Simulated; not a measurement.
# Cu2Sc2O4, r2SCAN: a self-consistent calculation at fixed positions

Program: an electronic-structure code (development build), plane waves with its own PAW datasets. The cell matches entry 4000163 of the Crystallography Open Database, at 1.043 times its volume per atom.

## Input

Lengths are in Å, energies in eV and positions fractional. Keys for the starting density, mixing and convergence are left out.

```yaml
crystal:
  lattice:
    - [3.26404022, 0.0, 0.0]
    - [-1.63202011, 2.82674259, 0.0]
    - [0.0, 0.0, 11.56392392]
  atoms:
    - { symbol: Cu, position: [0.3333, 0.6667, 0.25] }
    - { symbol: Cu, position: [0.6666, 0.3333, 0.75] }
    - { symbol: Sc, position: [0.0, 0.0, 0.0] }
    - { symbol: Sc, position: [0.0, 0.0, 0.5] }
    - { symbol: O, position: [0.3333, 0.6667, 0.08955] }
    - { symbol: O, position: [0.6666, 0.3333, 0.58955] }
    - { symbol: O, position: [0.3333, 0.6667, 0.41045] }
    - { symbol: O, position: [0.6667, 0.3334, 0.91045] }
kpoints:
  mp_grid: { grid: [6, 6, 2], shift: [0.0, 0.0, 0.5] }
magnetization:
  spin_polarized: false
scf:
  occupations: { method: fermi_dirac }
hamiltonian:
  pseudopotentials: { kind: paw }
  xc: r2scan
basis:
  ecutwfc: 500
```

## Result

- Free energy: -19828.2471 eV per cell, -2478.5309 eV per atom (its zero depends on the PAW datasets)
- Energy extrapolated to zero smearing: -19828.2471 eV per cell
- Valence electrons: 84
- k-points at the start of the run: 36
- Spin: not polarised

Electrons near each atom are the smooth valence density's integral over a sphere (radii in Å: Cu 1.40, Sc 1.40, O 0.95). The spheres may overlap, only waves up to 11 Å⁻¹ are summed, and the values aren't ionic charges.

| Atom | Electrons |
|---|---|
| Cu 1 | 18.88 |
| Cu 2 | 18.88 |
| Sc 3 | 9.80 |
| Sc 4 | 9.80 |
| O 5 | 5.77 |
| O 6 | 5.77 |
| O 7 | 5.77 |
| O 8 | 5.77 |

Long-wave Fourier components of the smooth valence density, as its integral over the cell times exp(-iG·r), in electrons:

| h k l | d, Å | Re | Im |
|---|---|---|---|
| 0 0 2 | 5.782 | -7.15 | 0.00 |
| 0 0 4 | 2.891 | 29.8 | 0.00 |
| 0 1 0 | 2.827 | -11.0 | 0.00 |
| 1 0 0 | 2.827 | -11.0 | -0.01 |
| 1 -1 0 | 2.827 | -11.0 | -0.01 |
| 0 1 1 | 2.746 | 32.0 | 0.00 |
| 0 1 -1 | 2.746 | -32.0 | 0.00 |
| 1 0 1 | 2.746 | -32.0 | -0.01 |
| 1 0 -1 | 2.746 | 32.0 | 0.01 |
| 1 -1 1 | 2.746 | 32.0 | 0.01 |
| 1 -1 -1 | 2.746 | -32.0 | -0.01 |
| 0 1 2 | 2.539 | 20.7 | 0.00 |
| 0 1 -2 | 2.539 | 20.7 | 0.00 |
| 1 0 2 | 2.539 | 20.7 | 0.01 |

This state isn't known to be the ground state.
